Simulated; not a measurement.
# O3GeCa, BLYP with spin-orbit coupling: a self-consistent calculation at fixed positions

Program: an electronic-structure code (development build), plane waves with its own PAW datasets. The cell is a known structure type with other elements put in, then strained and with its atoms displaced. It was generated, and needn't be a real material.

## Input

Lengths are in Å, energies in eV and positions fractional. Keys for the starting density, mixing and convergence are left out.

```yaml
crystal:
  lattice:
    - [3.987661, 0.009826, -0.00712]
    - [0.009826, 4.057445, -0.063024]
    - [-0.00712, -0.063024, 3.943953]
  atoms:
    - { symbol: O, position: [0.501226, 0.501552, 0.993131] }
    - { symbol: O, position: [0.956608, 0.502134, 0.500584] }
    - { symbol: O, position: [0.496435, 0.019217, 0.49084] }
    - { symbol: Ge, position: [0.504894, 0.488937, 0.494553] }
    - { symbol: Ca, position: [0.008152, 0.020939, 0.010275] }
kpoints:
  mp_grid: { grid: [5, 5, 5], shift: [0.5, 0.5, 0.5] }
magnetization:
  noncollinear: true
  spin_orbit: true
scf:
  occupations: { method: methfessel_paxton, width: 0.0246 }
hamiltonian:
  pseudopotentials: { kind: paw_fr }
  xc: blyp
basis:
  ecutwfc: 420
```

## Result

- Free energy: -7838.6705 eV per cell, -1567.7341 eV per atom (its zero depends on the PAW datasets)
- Energy extrapolated to zero smearing: -7838.6705 eV per cell
- Valence electrons: 42
- k-points at the start of the run: 63
- Spin: spinor wavefunctions, with every site's spin moment under 0.01 μB

Electrons near each atom are the smooth valence density's integral over a sphere (radii in Å: O 0.95, Ge 1.40, Ca 1.40). The spheres may overlap, only waves up to 11 Å⁻¹ are summed, and the values aren't ionic charges.

| Atom | Electrons |
|---|---|
| O 1 | 5.69 |
| O 2 | 5.71 |
| O 3 | 5.67 |
| Ge 4 | 13.68 |
| Ca 5 | 8.27 |

Long-wave Fourier components of the smooth valence density, as its integral over the cell times exp(-iG·r), in electrons:

| h k l | d, Å | Re | Im |
|---|---|---|---|
| 0 1 0 | 4.056 | -9.27 | -2.19 |
| 1 0 0 | 3.988 | -9.36 | 1.32 |
| 0 0 1 | 3.942 | -9.15 | -0.87 |
| 0 1 -1 | 2.873 | 10.2 | 0.96 |
| 1 1 0 | 2.850 | 10.2 | -1.40 |
| 1 -1 0 | 2.837 | 10.2 | -2.37 |
| 1 0 -1 | 2.808 | 10.2 | -1.66 |
| 1 0 1 | 2.799 | 10.1 | -1.55 |
| 0 1 1 | 2.784 | 9.83 | -0.02 |
| 1 1 -1 | 2.337 | 7.05 | -0.39 |
| 1 -1 1 | 2.324 | 6.98 | 2.55 |
| 1 1 1 | 2.283 | 6.73 | -0.78 |
| 1 -1 -1 | 2.281 | 6.81 | 2.91 |
| 0 2 0 | 2.028 | 20.0 | -0.81 |

This state isn't known to be the ground state.
